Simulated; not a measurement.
# Co4Ta2, PBEsol with spin-orbit coupling: a self-consistent calculation at fixed positions

Program: an electronic-structure code (development build), plane waves with its own PAW datasets. The cell is strained, with displaced atoms. It was generated, and needn't be a real material.

## Input

Lengths are in Å, energies in eV and positions fractional. Keys for the starting density, mixing and convergence are left out.

```yaml
crystal:
  lattice:
    - [-0.004731, 3.345363, 3.35192]
    - [3.338193, 0.004344, 3.342845]
    - [3.340714, 3.338809, 0.001823]
  atoms:
    - { symbol: Co, position: [0.611307, 0.575467, 0.632076], spin: 3, spin_axis: [0.70731, 0.70691, 0.00039] }
    - { symbol: Co, position: [0.082554, 0.639522, 0.655249], spin: 3, spin_axis: [0.70731, 0.70691, 0.00039] }
    - { symbol: Co, position: [0.642267, 0.660776, 0.142185], spin: 3, spin_axis: [0.70731, 0.70691, 0.00039] }
    - { symbol: Co, position: [0.596588, 0.146438, 0.649455], spin: 3, spin_axis: [0.70731, 0.70691, 0.00039] }
    - { symbol: Ta, position: [0.933044, 0.993814, 0.051022] }
    - { symbol: Ta, position: [0.269956, 0.268166, 0.19288] }
kpoints:
  mp_grid: { grid: [5, 5, 5], shift: [0.5, 0.0, 0.0] }
magnetization:
  noncollinear: true
  spin_orbit: true
scf:
  occupations: { method: fermi_dirac }
hamiltonian:
  pseudopotentials: { kind: paw_fr }
  xc: pbesol
basis:
  ecutwfc: 420
```

## Result

- Free energy: -40029.6144 eV per cell, -6671.6024 eV per atom (its zero depends on the PAW datasets)
- Energy extrapolated to zero smearing: -40029.4851 eV per cell
- Valence electrons: 94
- k-points at the start of the run: 125
- Spin: spinor wavefunctions, with every site's spin moment under 0.01 μB

Electrons near each atom are the smooth valence density's integral over a sphere (radii in Å: Co 1.39, Ta 1.40). The spheres may overlap, only waves up to 11 Å⁻¹ are summed, and the values aren't ionic charges.

| Atom | Electrons |
|---|---|
| Co 1 | 17.80 |
| Co 2 | 17.31 |
| Co 3 | 17.70 |
| Co 4 | 17.60 |
| Ta 5 | 11.49 |
| Ta 6 | 11.54 |

Long-wave Fourier components of the smooth valence density, as its integral over the cell times exp(-iG·r), in electrons:

| h k l | d, Å | Re | Im |
|---|---|---|---|
| 1 0 0 | 3.868 | -12.3 | 16.2 |
| 1 1 1 | 3.860 | -21.1 | -0.99 |
| 0 0 1 | 3.858 | -5.86 | 11.9 |
| 0 1 0 | 3.854 | -13.0 | 9.91 |
| 1 1 0 | 3.346 | -2.70 | 6.68 |
| 0 1 1 | 3.342 | 7.88 | -4.20 |
| 1 0 1 | 3.340 | 2.89 | -1.30 |
| 2 1 1 | 2.368 | 8.28 | -9.88 |
| 1 0 -1 | 2.367 | 7.93 | 1.17 |
| 1 -1 0 | 2.363 | 9.80 | -6.68 |
| 1 2 1 | 2.362 | 9.47 | -11.1 |
| 1 1 2 | 2.362 | 10.2 | -1.31 |
| 0 1 -1 | 2.360 | 7.80 | 5.46 |
| 2 1 0 | 2.021 | 13.4 | 19.3 |

This state isn't known to be the ground state.
